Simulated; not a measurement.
# B3O3FBe, a composed functional: a self-consistent calculation at fixed positions

Program: an electronic-structure code (development build), plane waves with its own PAW datasets. The system is an isolated atom, molecule or cluster in a periodic box.

## Input

Lengths are in Å, energies in eV and positions fractional. Keys for the starting density, mixing and convergence are left out.

```yaml
crystal:
  lattice:
    - [11.944735, 0.0, 0.0]
    - [0.0, 11.944735, 0.0]
    - [0.0, 0.0, 11.944735]
  atoms:
    - { symbol: B, position: [0.294289787, 0.499717249, 0.545418583] }
    - { symbol: O, position: [0.389237727, 0.444545404, 0.543962011] }
    - { symbol: B, position: [0.600314389, 0.322997695, 0.545418583] }
    - { symbol: O, position: [0.600314389, 0.432740538, 0.545418583] }
    - { symbol: F, position: [0.498159221, 0.499611217, 0.379898965] }
    - { symbol: Be, position: [0.5, 0.5, 0.5] }
    - { symbol: B, position: [0.600314389, 0.676436803, 0.545418583] }
    - { symbol: O, position: [0.505366449, 0.621264958, 0.546875156] }
kpoints:
  mp_grid: { grid: [1, 1, 1], shift: [0.0, 0.0, 0.0] }
magnetization:
  spin_polarized: false
scf:
  occupations: { method: fermi_dirac }
  lower_state_search: "off"
hamiltonian:
  pseudopotentials: { kind: paw }
  xc:
    exchange: { pbe: { weight: 1.0, kappa: 0.777, mu: 0.19 } }
    correlation: pbe
basis:
  ecutwfc: 420
```

## Result

- Free energy: -3050.5589 eV per cell, -381.3199 eV per atom (its zero depends on the PAW datasets)
- Energy extrapolated to zero smearing: -3050.3966 eV per cell
- Valence electrons: 36
- k-points at the start of the run: 1
- Spin: not polarised

Electrons near each atom are the smooth valence density's integral over a sphere (radii in Å: B 1.15, O 0.95, F 0.96, Be 1.31). The spheres may overlap, only waves up to 11 Å⁻¹ are summed, and the values aren't ionic charges.

| Atom | Electrons |
|---|---|
| B 1 | 3.29 |
| O 2 | 5.86 |
| B 3 | 3.30 |
| O 4 | 5.87 |
| F 5 | 6.74 |
| Be 6 | 6.34 |
| B 7 | 3.29 |
| O 8 | 5.87 |

Long-wave Fourier components of the smooth valence density, as its integral over the cell times exp(-iG·r), in electrons:

| h k l | d, Å | Re | Im |
|---|---|---|---|
| 0 0 1 | 11.945 | -31.8 | 2.41 |
| 0 1 0 | 11.945 | -29.3 | -0.38 |
| 1 0 0 | 11.945 | -29.3 | 0.40 |
| 0 1 1 | 8.446 | 25.7 | -0.38 |
| 0 1 -1 | 8.446 | 25.6 | 1.11 |
| 1 0 1 | 8.446 | 25.4 | -1.14 |
| 1 0 -1 | 8.446 | 25.9 | 0.41 |
| 1 1 0 | 8.446 | 23.8 | 0.91 |
| 1 -1 0 | 8.446 | 23.8 | 1.94 |
| 1 1 1 | 6.896 | -20.7 | -1.38 |
| 1 1 -1 | 6.896 | -20.6 | -0.27 |
| 1 -1 1 | 6.896 | -21.2 | -2.34 |
| 1 -1 -1 | 6.896 | -20.2 | -1.20 |
| 0 0 2 | 5.972 | 21.5 | -6.05 |

This state isn't known to be the ground state.
